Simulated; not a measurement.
# Ag2Hg2P2S6, PBE: a self-consistent calculation at fixed positions

Program: an electronic-structure code (development build), plane waves with its own PAW datasets. The cell is a known structure type with other elements put in, then strained and with its atoms displaced. It was generated, and needn't be a real material.

## Input

Lengths are in Å, energies in eV and positions fractional. Keys for the starting density, mixing and convergence are left out.

```yaml
crystal:
  lattice:
    - [-7.675879, 0.211814, 0.074547]
    - [-1.276293, -5.720457, 3.18116]
    - [-1.585439, 5.630158, 2.866474]
  atoms:
    - { symbol: Ag, position: [0.746175, 0.985901, 0.028534] }
    - { symbol: Ag, position: [0.251581, 0.016273, 0.977286] }
    - { symbol: Hg, position: [0.205781, 0.709263, 0.338973] }
    - { symbol: Hg, position: [0.704283, 0.350436, 0.719434] }
    - { symbol: P, position: [0.707593, 0.664161, 0.369684] }
    - { symbol: P, position: [0.217172, 0.363707, 0.665454] }
    - { symbol: S, position: [0.572324, 0.423416, 0.439957] }
    - { symbol: S, position: [0.078218, 0.43639, 0.41625] }
    - { symbol: S, position: [0.018742, 0.188432, 0.763353] }
    - { symbol: S, position: [0.52271, 0.75107, 0.180461] }
    - { symbol: S, position: [0.568198, 0.013051, 0.762363] }
    - { symbol: S, position: [0.066234, 0.770543, 0.029503] }
kpoints:
  mp_grid: { grid: [3, 4, 4], shift: [0.0, 0.0, 0.5] }
magnetization:
  spin_polarized: false
scf:
  occupations: { method: fermi_dirac }
  lower_state_search: "off"
hamiltonian:
  pseudopotentials: { kind: paw }
  xc: pbe
basis:
  ecutwfc: 420
```

## Result

- Free energy: -49732.6354 eV per cell, -4144.3863 eV per atom (its zero depends on the PAW datasets)
- Energy extrapolated to zero smearing: -49732.6349 eV per cell
- Valence electrons: 124
- k-points at the start of the run: 24
- Spin: not polarised

Electrons near each atom are the smooth valence density's integral over a sphere (radii in Å: Ag 1.40, Hg 1.40, P 1.39, S 1.32). The spheres may overlap, only waves up to 11 Å⁻¹ are summed, and the values aren't ionic charges.

| Atom | Electrons |
|---|---|
| Ag 1 | 17.97 |
| Ag 2 | 18.07 |
| Hg 3 | 18.61 |
| Hg 4 | 18.54 |
| P 5 | 4.48 |
| P 6 | 4.34 |
| S 7 | 5.34 |
| S 8 | 5.29 |
| S 9 | 5.29 |
| S 10 | 5.32 |
| S 11 | 5.37 |
| S 12 | 5.30 |

Long-wave Fourier components of the smooth valence density, as its integral over the cell times exp(-iG·r), in electrons:

| h k l | d, Å | Re | Im |
|---|---|---|---|
| 1 0 0 | 6.892 | -1.00 | -0.09 |
| 0 1 -1 | 5.662 | 7.34 | 0.18 |
| 0 1 0 | 5.439 | 13.1 | 3.49 |
| 1 0 1 | 5.335 | -19.7 | -0.70 |
| 1 1 0 | 5.300 | 20.2 | -0.16 |
| 0 0 1 | 5.191 | 15.1 | 2.26 |
| 1 -1 1 | 4.542 | 21.5 | 2.13 |
| 1 1 -1 | 4.225 | -22.5 | -2.21 |
| 1 -1 0 | 3.673 | -19.4 | -6.39 |
| 2 0 1 | 3.645 | -15.7 | 7.21 |
| 2 1 0 | 3.547 | -13.8 | 7.42 |
| 1 0 -1 | 3.509 | 18.0 | 7.24 |
| 2 0 0 | 3.446 | -40.6 | -28.5 |
| 1 1 1 | 3.344 | 3.35 | -0.66 |

This state isn't known to be the ground state.
